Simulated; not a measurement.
# S8Mg2Yb4, r2SCAN: a self-consistent calculation at fixed positions

Program: an electronic-structure code (development build), plane waves with its own PAW datasets. The cell is a known structure type with other elements put in, at an estimated volume. It was generated, and needn't be a real material.

## Input

Lengths are in Å, energies in eV and positions fractional. Keys for the starting density, mixing and convergence are left out.

```yaml
crystal:
  lattice:
    - [0.0, 5.553172, 5.553172]
    - [5.553172, 0.0, 5.553172]
    - [5.553172, 5.553172, 0.0]
  atoms:
    - { symbol: S, position: [0.375, 0.375, 0.375] }
    - { symbol: S, position: [0.375, 0.875, 0.875] }
    - { symbol: S, position: [0.375, 0.375, 0.875] }
    - { symbol: S, position: [0.875, 0.375, 0.875] }
    - { symbol: S, position: [0.875, 0.375, 0.375] }
    - { symbol: S, position: [0.875, 0.875, 0.875] }
    - { symbol: S, position: [0.375, 0.875, 0.375] }
    - { symbol: S, position: [0.875, 0.875, 0.375] }
    - { symbol: Mg, position: [0.0, 0.0, 0.0] }
    - { symbol: Mg, position: [0.25, 0.25, 0.25] }
    - { symbol: Yb, position: [0.625, 0.625, 0.625] }
    - { symbol: Yb, position: [0.125, 0.625, 0.625] }
    - { symbol: Yb, position: [0.625, 0.625, 0.125] }
    - { symbol: Yb, position: [0.625, 0.125, 0.625] }
kpoints:
  mp_grid: { grid: [3, 3, 3], shift: [0.0, 0.0, 0.0] }
magnetization:
  spin_polarized: false
scf:
  occupations: { method: fermi_dirac }
  lower_state_search: standard
hamiltonian:
  pseudopotentials: { kind: paw }
  xc: r2scan
basis:
  ecutwfc: 500
```

## Result

- Free energy: -66348.5340 eV per cell, -4739.1810 eV per atom (its zero depends on the PAW datasets)
- Energy extrapolated to zero smearing: -66348.1757 eV per cell
- Valence electrons: 164
- k-points at the start of the run: 4
- Spin: not polarised

Electrons near each atom are the smooth valence density's integral over a sphere (radii in Å: S 1.32, Mg 1.40, Yb 1.40). The spheres may overlap, only waves up to 11 Å⁻¹ are summed, and the values aren't ionic charges.

| Atom | Electrons |
|---|---|
| S 1 | 5.38 |
| S 2 | 5.38 |
| S 3 | 5.38 |
| S 4 | 5.38 |
| S 5 | 5.38 |
| S 6 | 5.38 |
| S 7 | 5.38 |
| S 8 | 5.38 |
| Mg 9 | 9.12 |
| Mg 10 | 9.12 |
| Yb 11 | 21.91 |
| Yb 12 | 21.91 |
| Yb 13 | 21.91 |
| Yb 14 | 21.91 |

Long-wave Fourier components of the smooth valence density, as its integral over the cell times exp(-iG·r), in electrons:

| h k l | d, Å | Re | Im |
|---|---|---|---|
| 0 1 0 | 6.412 | -21.5 | 21.5 |
| 1 0 0 | 6.412 | -21.5 | 21.5 |
| 0 0 1 | 6.412 | -21.5 | 21.5 |
| 1 1 1 | 6.412 | -21.5 | -21.5 |
| 0 1 -1 | 3.927 | 15.5 | 0.00 |
| 1 0 -1 | 3.927 | 15.5 | 0.00 |
| 1 1 2 | 3.927 | 15.5 | 0.00 |
| 1 2 1 | 3.927 | 15.5 | 0.00 |
| 1 -1 0 | 3.927 | 15.5 | 0.00 |
| 2 1 1 | 3.927 | 15.5 | 0.00 |
| 0 2 1 | 3.349 | 31.9 | 31.9 |
| 1 2 0 | 3.349 | 31.9 | 31.9 |
| 1 -1 1 | 3.349 | 31.9 | -31.9 |
| 1 -1 -1 | 3.349 | 31.9 | 31.9 |

This state isn't known to be the ground state.
